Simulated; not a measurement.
# Ba2Cd2Sb2F2, PBE: a self-consistent calculation at fixed positions

Program: an electronic-structure code (development build), plane waves with its own PAW datasets. The cell is disordered. It was generated, and needn't be a real material.

## Input

Lengths are in Å, energies in eV and positions fractional. Keys for the starting density, mixing and convergence are left out.

```yaml
crystal:
  lattice:
    - [6.07104, 0.466167, 0.440974]
    - [1.215814, 7.005655, 1.352237]
    - [0.399437, 0.785026, 5.461875]
  atoms:
    - { symbol: Ba, position: [0.083247, 0.194024, 0.45951] }
    - { symbol: Ba, position: [0.921239, 0.860725, 0.138732] }
    - { symbol: Cd, position: [0.156839, 0.619753, 0.707068] }
    - { symbol: Cd, position: [0.645886, 0.54292, 0.60147] }
    - { symbol: Sb, position: [0.596109, 0.938023, 0.664393] }
    - { symbol: Sb, position: [0.446592, 0.499056, 0.176559] }
    - { symbol: F, position: [0.290429, 0.195527, 0.890607] }
    - { symbol: F, position: [0.832212, 0.288104, 0.953302] }
kpoints:
  mp_grid: { grid: [3, 3, 4], shift: [0.0, 0.5, 0.0] }
magnetization:
  spin_polarized: false
scf:
  occupations: { method: fermi_dirac }
  lower_state_search: "off"
hamiltonian:
  pseudopotentials: { kind: paw }
  xc: pbe
basis:
  ecutwfc: 420
```

## Result

- Free energy: -42996.7033 eV per cell, -5374.5879 eV per atom (its zero depends on the PAW datasets)
- Energy extrapolated to zero smearing: -42996.6414 eV per cell
- Valence electrons: 104
- k-points at the start of the run: 19
- Spin: not polarised

Electrons near each atom are the smooth valence density's integral over a sphere (radii in Å: Ba 1.40, Cd 1.40, Sb 1.40, F 0.96). The spheres may overlap, only waves up to 11 Å⁻¹ are summed, and the values aren't ionic charges.

| Atom | Electrons |
|---|---|
| Ba 1 | 7.35 |
| Ba 2 | 7.40 |
| Cd 3 | 18.67 |
| Cd 4 | 18.72 |
| Sb 5 | 13.04 |
| Sb 6 | 12.99 |
| F 7 | 6.61 |
| F 8 | 6.64 |

Long-wave Fourier components of the smooth valence density, as its integral over the cell times exp(-iG·r), in electrons:

| h k l | d, Å | Re | Im |
|---|---|---|---|
| 0 1 0 | 6.658 | -23.6 | 8.08 |
| 1 0 0 | 5.887 | -9.61 | 1.53 |
| 0 0 1 | 5.200 | -10.1 | 25.8 |
| 1 1 0 | 4.982 | 7.09 | 2.72 |
| 0 1 1 | 4.896 | -3.80 | -15.1 |
| 1 1 1 | 4.283 | 5.19 | -3.62 |
| 1 0 1 | 4.052 | 5.92 | -7.20 |
| 1 -1 0 | 3.999 | 9.47 | 6.43 |
| 1 0 -1 | 3.759 | 5.39 | -6.47 |
| 0 1 -1 | 3.595 | 14.6 | -8.08 |
| 1 -1 -1 | 3.397 | 0.13 | 20.6 |
| 0 2 0 | 3.329 | 16.0 | -14.5 |
| 0 2 1 | 3.305 | 1.02 | 13.4 |
| 1 2 1 | 3.275 | -1.01 | -17.8 |

This state isn't known to be the ground state.
